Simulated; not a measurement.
# TlBr, Hartree-Fock: a self-consistent calculation at fixed positions

Program: an electronic-structure code (development build), plane waves with its own PAW datasets. The cell is strained, with displaced atoms. It was generated, and needn't be a real material.

## Input

Lengths are in Å, energies in eV and positions fractional. Keys for the starting density, mixing and convergence are left out.

```yaml
crystal:
  lattice:
    - [4.000272, 0.004614, -0.002582]
    - [0.004614, 3.992873, -0.008893]
    - [-0.002582, -0.008893, 4.000172]
  atoms:
    - { symbol: Tl, position: [0.010852, 0.002436, 0.95993] }
    - { symbol: Br, position: [0.490468, 0.489476, 0.499308] }
kpoints:
  mp_grid: { grid: [3, 3, 3], shift: [0, 0, 0] }
magnetization:
  spin_polarized: false
scf:
  occupations: { method: fermi_dirac }
hamiltonian:
  pseudopotentials: { kind: paw }
  xc: hf
basis:
  ecutwfc: 420
```

## Result

The hybrid ran on the mesh above. Its free energy and density were then corrected to a 5×5×5 mesh, by adding the change that a PBE run showed between the two meshes.

- Free energy: -14056.9287 eV per cell, -7028.4644 eV per atom (its zero depends on the PAW datasets)
- Valence electrons: 20
- k-points at the start of the run: 14
- Spin: not polarised

Electrons near each atom are the smooth valence density's integral over a sphere (radii in Å: Tl 1.40, Br 1.40). The spheres may overlap, only waves up to 11 Å⁻¹ are summed, and the values aren't ionic charges.

| Atom | Electrons |
|---|---|
| Tl 1 | 11.09 |
| Br 2 | 6.15 |

Long-wave Fourier components of the smooth valence density, as its integral over the cell times exp(-iG·r), in electrons:

| h k l | d, Å | Re | Im |
|---|---|---|---|
| 1 0 0 | 4.000 | 4.38 | -0.85 |
| 0 0 1 | 4.000 | 4.11 | 2.15 |
| 0 1 0 | 3.993 | 4.39 | -0.42 |
| 0 1 -1 | 2.832 | 8.89 | -1.54 |
| 1 0 -1 | 2.830 | 8.78 | -1.88 |
| 1 1 0 | 2.829 | 9.06 | -0.20 |
| 1 0 1 | 2.827 | 8.98 | 1.35 |
| 1 -1 0 | 2.823 | 9.06 | -0.36 |
| 0 1 1 | 2.820 | 8.88 | 1.69 |
| 1 1 -1 | 2.314 | 3.39 | -1.82 |
| 1 -1 1 | 2.309 | 3.55 | 0.99 |
| 1 1 1 | 2.305 | 3.58 | 0.66 |
| 1 -1 -1 | 2.304 | 3.42 | -1.48 |
| 2 0 0 | 2.000 | 4.55 | -0.44 |

This state isn't known to be the ground state.
